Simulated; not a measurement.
# Fe2F6, PBE +U: a self-consistent calculation at fixed positions

Program: an electronic-structure code (development build), plane waves with its own PAW datasets. The cell is strained, with displaced atoms. It was generated, and needn't be a real material.

## Input

Lengths are in Å, energies in eV and positions fractional. Keys for the starting density, mixing and convergence are left out.

```yaml
crystal:
  lattice:
    - [4.693872, -0.008278, -0.084951]
    - [-2.426641, 1.354485, 4.360269]
    - [-2.339767, -4.077568, 0.052201]
  atoms:
    - { symbol: Fe, position: [0.005683, 0.994843, 0.022199], spin: 4.0 }
    - { symbol: Fe, position: [0.04246, 0.528952, 0.540314], spin: -4.0 }
    - { symbol: F, position: [0.931922, 0.2269, 0.796438], spin: 0.0 }
    - { symbol: F, position: [0.083936, 0.224524, 0.329142], spin: 0.0 }
    - { symbol: F, position: [0.475211, 0.222392, 0.132451], spin: 0.0 }
    - { symbol: F, position: [0.092159, 0.720691, 0.271458], spin: 0.0 }
    - { symbol: F, position: [0.834065, 0.756132, 0.585684], spin: 0.0 }
    - { symbol: F, position: [0.525971, 0.77332, 0.919697], spin: 0.0 }
kpoints:
  mp_grid: { grid: [5, 4, 5], shift: [0.5, 0.5, 0.5] }
magnetization:
  spin_polarized: true
scf:
  occupations: { method: fermi_dirac }
hamiltonian:
  pseudopotentials: { kind: paw }
  xc: pbe
  hubbard:
    projectors: all-electron-ortho-atomic
    sites: [{ species: Fe, l: d, u_eff: 4.31 }]
basis:
  ecutwfc: 420
```

## Result

- Free energy: -13804.0068 eV per cell, -1725.5009 eV per atom (its zero depends on the PAW datasets)
- Energy extrapolated to zero smearing: -13804.0068 eV per cell
- Valence electrons: 74
- k-points at the start of the run: 50
- Spin: collinear
- Total spin moment of the cell: about 0.0 μB

Electrons near each atom are the smooth valence density's integral over a sphere (radii in Å: Fe 1.40, F 0.96). The spheres may overlap, only waves up to 11 Å⁻¹ are summed, and the values aren't ionic charges. The spin moments are the program's own, from other spheres that don't overlap.

| Atom | Electrons | Spin moment, μB |
|---|---|---|
| Fe 1 | 18.89 | 3.56 |
| Fe 2 | 16.97 | -3.56 |
| F 3 | 6.92 | 0.07 |
| F 4 | 6.90 | 0.07 |
| F 5 | 6.86 | 0.07 |
| F 6 | 6.93 | -0.10 |
| F 7 | 6.77 | -0.04 |
| F 8 | 6.89 | -0.03 |

Long-wave Fourier components of the smooth valence density, as its integral over the cell times exp(-iG·r), in electrons:

| h k l | d, Å | Re | Im |
|---|---|---|---|
| 0 1 0 | 4.319 | 3.24 | 2.77 |
| 1 -1 0 | 3.919 | 3.42 | 3.50 |
| 0 0 1 | 3.898 | 2.51 | -2.62 |
| 1 0 -1 | 3.839 | -1.31 | 0.99 |
| 1 -1 -1 | 3.494 | 28.8 | 4.48 |
| 0 1 -1 | 3.446 | 28.6 | -1.54 |
| 1 0 0 | 3.405 | 29.8 | -2.15 |
| 1 -2 0 | 2.572 | 16.7 | 2.30 |
| 0 1 1 | 2.543 | 16.8 | -7.63 |
| 1 1 -1 | 2.492 | 13.4 | -4.01 |
| 1 -1 1 | 2.358 | 4.44 | -0.70 |
| 1 0 -2 | 2.350 | 4.37 | 3.69 |
| 2 -1 -1 | 2.346 | 10.8 | -3.07 |
| 1 -2 -1 | 2.219 | 1.26 | -0.57 |

This state isn't known to be the ground state.
